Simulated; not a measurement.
# Sn4S4, CAM-B3LYP: a self-consistent calculation at fixed positions

Program: an electronic-structure code (development build), plane waves with its own PAW datasets. The cell is a known structure type with other elements put in, then strained and with its atoms displaced. It was generated, and needn't be a real material.

## Input

Lengths are in Å, energies in eV and positions fractional. Keys for the starting density, mixing and convergence are left out.

```yaml
crystal:
  lattice:
    - [4.352528, -0.026142, 0.040235]
    - [-0.067816, 11.524833, -0.372951]
    - [0.0378, -0.135062, 4.27326]
  atoms:
    - { symbol: Sn, position: [0.104333, 0.121156, 0.257659] }
    - { symbol: Sn, position: [0.856346, 0.864286, 0.737568] }
    - { symbol: Sn, position: [0.567947, 0.378904, 0.703323] }
    - { symbol: Sn, position: [0.392713, 0.596975, 0.255275] }
    - { symbol: S, position: [0.477817, 0.853262, 0.293863] }
    - { symbol: S, position: [0.528179, 0.156405, 0.716238] }
    - { symbol: S, position: [0.930156, 0.674566, 0.726578] }
    - { symbol: S, position: [0.048064, 0.357247, 0.272864] }
kpoints:
  mp_grid: { grid: [3, 1, 3], shift: [0, 0, 0] }
magnetization:
  spin_polarized: false
scf:
  occupations: { method: fermi_dirac }
hamiltonian:
  pseudopotentials: { kind: paw }
  xc: cam_b3lyp
basis:
  ecutwfc: 420
```

## Result

The hybrid ran on the mesh above. Its free energy and density were then corrected to a 4×2×4 mesh, by adding the change that a BLYP run showed between the two meshes.

- Free energy: -27809.4562 eV per cell, -3476.1820 eV per atom (its zero depends on the PAW datasets)
- Valence electrons: 80
- k-points at the start of the run: 5
- Spin: not polarised

Electrons near each atom are the smooth valence density's integral over a sphere (radii in Å: Sn 1.40, S 1.32). The spheres may overlap, only waves up to 11 Å⁻¹ are summed, and the values aren't ionic charges.

| Atom | Electrons |
|---|---|
| Sn 1 | 11.93 |
| Sn 2 | 12.33 |
| Sn 3 | 12.02 |
| Sn 4 | 11.86 |
| S 5 | 5.29 |
| S 6 | 5.29 |
| S 7 | 5.46 |
| S 8 | 5.29 |

Long-wave Fourier components of the smooth valence density, as its integral over the cell times exp(-iG·r), in electrons:

| h k l | d, Å | Re | Im |
|---|---|---|---|
| 0 1 0 | 11.507 | -1.61 | -0.24 |
| 0 2 0 | 5.753 | -3.45 | 1.79 |
| 1 0 0 | 4.352 | -3.21 | 0.42 |
| 0 0 1 | 4.266 | -7.69 | -0.24 |
| 0 1 -1 | 4.086 | 3.40 | 0.20 |
| 1 -1 0 | 4.085 | 19.6 | 1.52 |
| 1 1 0 | 4.056 | 9.31 | 4.27 |
| 0 1 1 | 3.920 | -1.29 | 2.34 |
| 0 3 0 | 3.836 | -5.70 | -1.41 |
| 0 2 -1 | 3.536 | 24.1 | 2.97 |
| 1 -2 0 | 3.489 | 14.9 | -0.95 |
| 1 2 0 | 3.453 | -21.8 | -6.24 |
| 0 2 1 | 3.327 | -22.0 | -8.34 |
| 1 0 1 | 3.074 | -20.4 | -3.41 |

This state isn't known to be the ground state.
